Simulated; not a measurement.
# Ti2O6B2, PBE: a self-consistent calculation at fixed positions

Program: an electronic-structure code (development build), plane waves with its own PAW datasets. The cell is a known structure type with other elements put in, then strained and with its atoms displaced. It was generated, and needn't be a real material.

## Input

Lengths are in Å, energies in eV and positions fractional. Keys for the starting density, mixing and convergence are left out.

```yaml
crystal:
  lattice:
    - [2.237314, 3.869847, 0.000631]
    - [-2.185291, 3.839811, 0.008781]
    - [-2.21133, 1.275721, 4.642538]
  atoms:
    - { symbol: Ti, position: [0.994, 0.998121, 0.997763] }
    - { symbol: Ti, position: [0.497244, 0.998104, 0.512155] }
    - { symbol: O, position: [0.965767, 0.787381, 0.746678] }
    - { symbol: O, position: [0.249378, 0.210144, 0.750027] }
    - { symbol: O, position: [0.542745, 0.501486, 0.740409] }
    - { symbol: O, position: [0.036728, 0.221206, 0.255519] }
    - { symbol: O, position: [0.750559, 0.783565, 0.250826] }
    - { symbol: O, position: [0.465422, 0.505684, 0.252676] }
    - { symbol: B, position: [0.249144, 0.500394, 0.754572] }
    - { symbol: B, position: [0.749883, 0.496791, 0.253143] }
kpoints:
  mp_grid: { grid: [5, 5, 4], shift: [0.5, 0.5, 0.5] }
magnetization:
  spin_polarized: false
scf:
  occupations: { method: fermi_dirac }
  lower_state_search: "off"
hamiltonian:
  pseudopotentials: { kind: paw }
  xc: pbe
basis:
  ecutwfc: 420
```

## Result

- Free energy: -8722.8515 eV per cell, -872.2851 eV per atom (its zero depends on the PAW datasets)
- Energy extrapolated to zero smearing: -8722.7186 eV per cell
- Valence electrons: 66
- k-points at the start of the run: 50
- Spin: not polarised

Electrons near each atom are the smooth valence density's integral over a sphere (radii in Å: Ti 1.40, O 0.95, B 1.15). The spheres may overlap, only waves up to 11 Å⁻¹ are summed, and the values aren't ionic charges.

| Atom | Electrons |
|---|---|
| Ti 1 | 11.95 |
| Ti 2 | 12.08 |
| O 3 | 6.13 |
| O 4 | 6.09 |
| O 5 | 6.07 |
| O 6 | 6.12 |
| O 7 | 6.10 |
| O 8 | 6.11 |
| B 9 | 6.71 |
| B 10 | 7.24 |

Long-wave Fourier components of the smooth valence density, as its integral over the cell times exp(-iG·r), in electrons:

| h k l | d, Å | Re | Im |
|---|---|---|---|
| 0 0 1 | 4.637 | -0.70 | 0.77 |
| 1 0 0 | 3.716 | 0.10 | 0.36 |
| 1 1 0 | 3.712 | -0.13 | -0.52 |
| 0 1 1 | 3.682 | 0.39 | 1.27 |
| 1 0 -1 | 3.377 | 7.79 | 0.69 |
| 1 1 1 | 3.375 | 7.38 | 0.56 |
| 0 1 0 | 3.338 | 7.45 | 0.38 |
| 1 0 1 | 2.581 | 19.2 | -0.05 |
| 1 1 -1 | 2.579 | 18.8 | 0.86 |
| 0 1 2 | 2.575 | 19.6 | -0.53 |
| 0 0 2 | 2.318 | -12.3 | -0.83 |
| 1 0 -2 | 2.259 | -0.21 | -1.45 |
| 1 1 2 | 2.259 | 0.40 | 1.27 |
| 0 1 -1 | 2.243 | 0.22 | -0.83 |

This state isn't known to be the ground state.
